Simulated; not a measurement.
# Ag4Na2, a composed functional: a self-consistent calculation at fixed positions

Program: an electronic-structure code (development build), plane waves with its own PAW datasets. The cell is strained, with displaced atoms. It was generated, and needn't be a real material.

## Input

Lengths are in Å, energies in eV and positions fractional. Keys for the starting density, mixing and convergence are left out.

```yaml
crystal:
  lattice:
    - [0.009786, 4.014861, 4.105086]
    - [3.982698, 0.019626, 4.095245]
    - [4.019611, 4.041934, -0.017287]
  atoms:
    - { symbol: Ag, position: [0.634711, 0.61987, 0.641803] }
    - { symbol: Ag, position: [0.121851, 0.635423, 0.631639] }
    - { symbol: Ag, position: [0.604082, 0.648354, 0.100516] }
    - { symbol: Ag, position: [0.644237, 0.056238, 0.67374] }
    - { symbol: Na, position: [0.983667, 0.030296, 0.954232] }
    - { symbol: Na, position: [0.226762, 0.271262, 0.237358] }
kpoints:
  mp_grid: { grid: [4, 4, 4], shift: [0.5, 0.5, 0.5] }
magnetization:
  spin_polarized: false
scf:
  occupations: { method: fermi_dirac }
  lower_state_search: "off"
hamiltonian:
  pseudopotentials: { kind: paw }
  xc: { exchange: r2scan, correlation: pbesol }
basis:
  ecutwfc: 500
```

## Result

- Free energy: -33430.2258 eV per cell, -5571.7043 eV per atom (its zero depends on the PAW datasets)
- Energy extrapolated to zero smearing: -33430.2012 eV per cell
- Valence electrons: 94
- k-points at the start of the run: 32
- Spin: not polarised

Electrons near each atom are the smooth valence density's integral over a sphere (radii in Å: Ag 1.40, Na 1.40). The spheres may overlap, only waves up to 11 Å⁻¹ are summed, and the values aren't ionic charges.

| Atom | Electrons |
|---|---|
| Ag 1 | 18.12 |
| Ag 2 | 18.10 |
| Ag 3 | 18.18 |
| Ag 4 | 18.23 |
| Na 5 | 8.27 |
| Na 6 | 8.23 |

Long-wave Fourier components of the smooth valence density, as its integral over the cell times exp(-iG·r), in electrons:

| h k l | d, Å | Re | Im |
|---|---|---|---|
| 0 0 1 | 4.697 | -7.31 | 23.4 |
| 1 1 1 | 4.670 | -13.5 | -15.4 |
| 1 0 0 | 4.654 | -12.7 | 16.3 |
| 0 1 0 | 4.639 | -10.1 | 21.0 |
| 1 1 0 | 4.109 | -4.62 | -1.47 |
| 1 0 1 | 4.018 | -13.0 | 2.11 |
| 0 1 1 | 3.996 | -4.68 | 1.11 |
| 0 1 -1 | 2.875 | 15.8 | -7.60 |
| 1 0 -1 | 2.874 | 12.8 | 1.56 |
| 2 1 1 | 2.870 | 12.3 | 8.52 |
| 1 2 1 | 2.855 | 14.1 | -6.07 |
| 1 1 2 | 2.850 | 12.4 | -1.63 |
| 1 -1 0 | 2.817 | 13.8 | 11.1 |
| 1 1 -1 | 2.475 | 21.4 | -19.5 |

This state isn't known to be the ground state.
